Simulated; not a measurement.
# O, PBEsol: a self-consistent calculation at fixed positions

Program: an electronic-structure code (development build), plane waves with its own PAW datasets. The system is an isolated atom, molecule or cluster in a periodic box.

## Input

Lengths are in Å, energies in eV and positions fractional. Keys for the starting density, mixing and convergence are left out.

```yaml
crystal:
  lattice:
    - [9.497088, 0.0, 0.0]
    - [0.0, 11.323866, 0.0]
    - [0.0, 0.0, 11.203114]
  atoms:
    - { symbol: O, position: [0.178871, 0.466656, 0.855734] }
kpoints:
  mp_grid: { grid: [1, 1, 1], shift: [0.0, 0.0, 0.0] }
magnetization:
  spin_polarized: false
scf:
  occupations: { method: fermi_dirac }
  lower_state_search: "off"
hamiltonian:
  pseudopotentials: { kind: paw }
  xc: pbesol
basis:
  ecutwfc: 420
```

## Result

- Free energy: -553.4483 eV per cell, -553.4483 eV per atom (its zero depends on the PAW datasets)
- Energy extrapolated to zero smearing: -553.2573 eV per cell
- Valence electrons: 6
- k-points at the start of the run: 1
- Spin: not polarised

Electrons near each atom are the smooth valence density's integral over a sphere (radii in Å: O 0.95). The spheres may overlap, only waves up to 11 Å⁻¹ are summed, and the values aren't ionic charges.

| Atom | Electrons |
|---|---|
| O 1 | 5.00 |

Long-wave Fourier components of the smooth valence density, as its integral over the cell times exp(-iG·r), in electrons:

| h k l | d, Å | Re | Im |
|---|---|---|---|
| 0 1 0 | 11.324 | -5.71 | -1.21 |
| 0 0 1 | 11.203 | 3.59 | 4.59 |
| 1 0 0 | 9.497 | 2.49 | -5.20 |
| 0 1 1 | 7.964 | -2.49 | -5.10 |
| 0 1 -1 | 7.964 | -4.35 | 3.64 |
| 1 1 0 | 7.277 | -3.42 | 4.45 |
| 1 -1 0 | 7.277 | -1.32 | 5.46 |
| 1 0 1 | 7.244 | 5.48 | -1.21 |
| 1 0 -1 | 7.244 | -2.49 | -5.03 |
| 1 1 1 | 6.102 | -5.46 | 0.04 |
| 1 1 -1 | 6.102 | 1.35 | 5.29 |
| 1 -1 1 | 6.102 | -4.97 | 2.26 |
| 1 -1 -1 | 6.102 | 3.39 | 4.28 |
| 0 2 0 | 5.662 | 4.92 | 2.19 |

This state isn't known to be the ground state.
